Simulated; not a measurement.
# Fe2As2, PBE +U: a self-consistent calculation at fixed positions

Program: an electronic-structure code (development build), plane waves with its own PAW datasets. The cell is a known structure type with other elements put in, at an estimated volume. It was generated, and needn't be a real material.

## Input

Lengths are in Å, energies in eV and positions fractional. Keys for the starting density, mixing and convergence are left out.

```yaml
crystal:
  lattice:
    - [2.77933167, 2.77933167, 0.0]
    - [-2.77933167, 2.77933167, 0.0]
    - [0.0, 0.0, 5.55866335]
  atoms:
    - { symbol: Fe, position: [0.0, 0.0, 0.0], spin: 0.86 }
    - { symbol: Fe, position: [0.5, 0.5, 0.5], spin: 0.86 }
    - { symbol: As, position: [0.5, 0.0, 0.25], spin: 0.86 }
    - { symbol: As, position: [0.0, 0.5, 0.75], spin: 0.86 }
kpoints:
  mp_grid: { grid: [5, 5, 3], shift: [0.0, 0.0, 0.5] }
magnetization:
  spin_polarized: true
scf:
  occupations: { method: fermi_dirac, width: 0.0352 }
hamiltonian:
  pseudopotentials: { kind: paw }
  xc: pbe
  hubbard:
    projectors: all-electron-ortho-atomic
    sites: [{ species: Fe, l: d, u_eff: 3.59 }]
basis:
  ecutwfc: 420
```

## Result

- Free energy: -18667.9166 eV per cell, -4666.9792 eV per atom (its zero depends on the PAW datasets)
- Energy extrapolated to zero smearing: -18667.9130 eV per cell
- Valence electrons: 62
- k-points at the start of the run: 38 (the crystal's symmetry wasn't imposed)
- Spin: collinear
- Total spin moment of the cell: about 6.0 μB

Electrons near each atom are the smooth valence density's integral over a sphere (radii in Å: Fe 1.40, As 1.40). The spheres may overlap, only waves up to 11 Å⁻¹ are summed, and the values aren't ionic charges. The spin moments are the program's own, from other spheres that don't overlap.

| Atom | Electrons | Spin moment, μB |
|---|---|---|
| Fe 1 | 15.43 | 3.09 |
| Fe 2 | 15.43 | 3.09 |
| As 3 | 14.23 | -0.22 |
| As 4 | 14.23 | -0.22 |

Long-wave Fourier components of the smooth valence density, as the integral over the cell of the density times exp(-iG·r), in electrons:

| h k l | d, Å | Re | Im |
|---|---|---|---|
| 0 1 1 | 3.209 | 23.5 | -21.0 |
| 0 1 -1 | 3.209 | 23.5 | 21.0 |
| 1 0 1 | 3.209 | 23.5 | 21.0 |
| 1 0 -1 | 3.209 | 23.5 | -21.0 |
| 0 0 2 | 2.779 | 2.56 | 0.00 |
| 1 1 0 | 2.779 | 2.66 | 0.00 |
| 1 -1 0 | 2.779 | 2.66 | 0.00 |
| 1 1 1 | 2.486 | 0.14 | 0.00 |
| 1 1 -1 | 2.486 | 0.14 | 0.00 |
| 1 -1 1 | 2.486 | -0.14 | 0.00 |
| 1 -1 -1 | 2.486 | -0.14 | 0.00 |
| 1 1 2 | 1.965 | 30.5 | 0.00 |
| 1 1 -2 | 1.965 | 30.5 | 0.00 |
| 1 -1 2 | 1.965 | 30.5 | 0.00 |

This state isn't known to be the ground state.
